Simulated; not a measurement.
# Bi2Ba2Ag2, PBE: a self-consistent calculation at fixed positions

Program: an electronic-structure code (development build), plane waves with its own PAW datasets. The cell matches entry 1509219 of the Crystallography Open Database, at 0.979 times its volume per atom.

## Input

Lengths are in Å, energies in eV and positions fractional. Keys for the starting density, mixing and convergence are left out.

```yaml
crystal:
  lattice:
    - [2.458871, 4.258886, 0.0]
    - [-2.458871, 4.258886, 0.0]
    - [0.0, 0.0, 9.080896]
  atoms:
    - { symbol: Bi, position: [0.3333, 0.3334, 0.75] }
    - { symbol: Bi, position: [0.6666, 0.6667, 0.25] }
    - { symbol: Ba, position: [0.3333, 0.3334, 0.25] }
    - { symbol: Ba, position: [0.6666, 0.6667, 0.75] }
    - { symbol: Ag, position: [0.0, 0.0, 0.0] }
    - { symbol: Ag, position: [0.0, 0.0, 0.5] }
kpoints:
  mp_grid: { grid: [4, 4, 2], shift: [0.0, 0.0, 0.5] }
magnetization:
  spin_polarized: false
scf:
  occupations: { method: fermi_dirac }
  lower_state_search: "off"
hamiltonian:
  pseudopotentials: { kind: paw }
  xc: pbe
basis:
  ecutwfc: 420
```

## Result

- Free energy: -51870.1288 eV per cell, -8645.0215 eV per atom (its zero depends on the PAW datasets)
- Energy extrapolated to zero smearing: -51870.0677 eV per cell
- Valence electrons: 88
- k-points at the start of the run: 7
- Spin: not polarised

Electrons near each atom are the smooth valence density's integral over a sphere (radii in Å: Bi 1.40, Ba 1.40, Ag 1.40). The spheres may overlap, only waves up to 11 Å⁻¹ are summed, and the values aren't ionic charges.

| Atom | Electrons |
|---|---|
| Bi 1 | 13.09 |
| Bi 2 | 13.09 |
| Ba 3 | 7.62 |
| Ba 4 | 7.62 |
| Ag 5 | 17.89 |
| Ag 6 | 17.89 |

Long-wave Fourier components of the smooth valence density, as its integral over the cell times exp(-iG·r), in electrons:

| h k l | d, Å | Re | Im |
|---|---|---|---|
| 0 0 2 | 4.540 | -2.85 | 0.00 |
| 0 1 0 | 4.259 | 14.5 | 0.01 |
| 1 0 0 | 4.259 | 14.5 | -0.01 |
| 1 1 0 | 4.259 | 14.5 | 0.00 |
| 0 1 1 | 3.856 | 8.63 | 0.00 |
| 0 1 -1 | 3.856 | -8.63 | 0.00 |
| 1 0 1 | 3.856 | 8.63 | 0.00 |
| 1 0 -1 | 3.856 | -8.63 | 0.00 |
| 1 1 1 | 3.856 | -8.63 | 0.00 |
| 1 1 -1 | 3.856 | 8.63 | 0.00 |
| 0 1 2 | 3.106 | 37.7 | 0.00 |
| 0 1 -2 | 3.106 | 37.7 | 0.00 |
| 1 0 2 | 3.106 | 37.7 | 0.00 |
| 1 0 -2 | 3.106 | 37.7 | 0.00 |

This state isn't known to be the ground state.
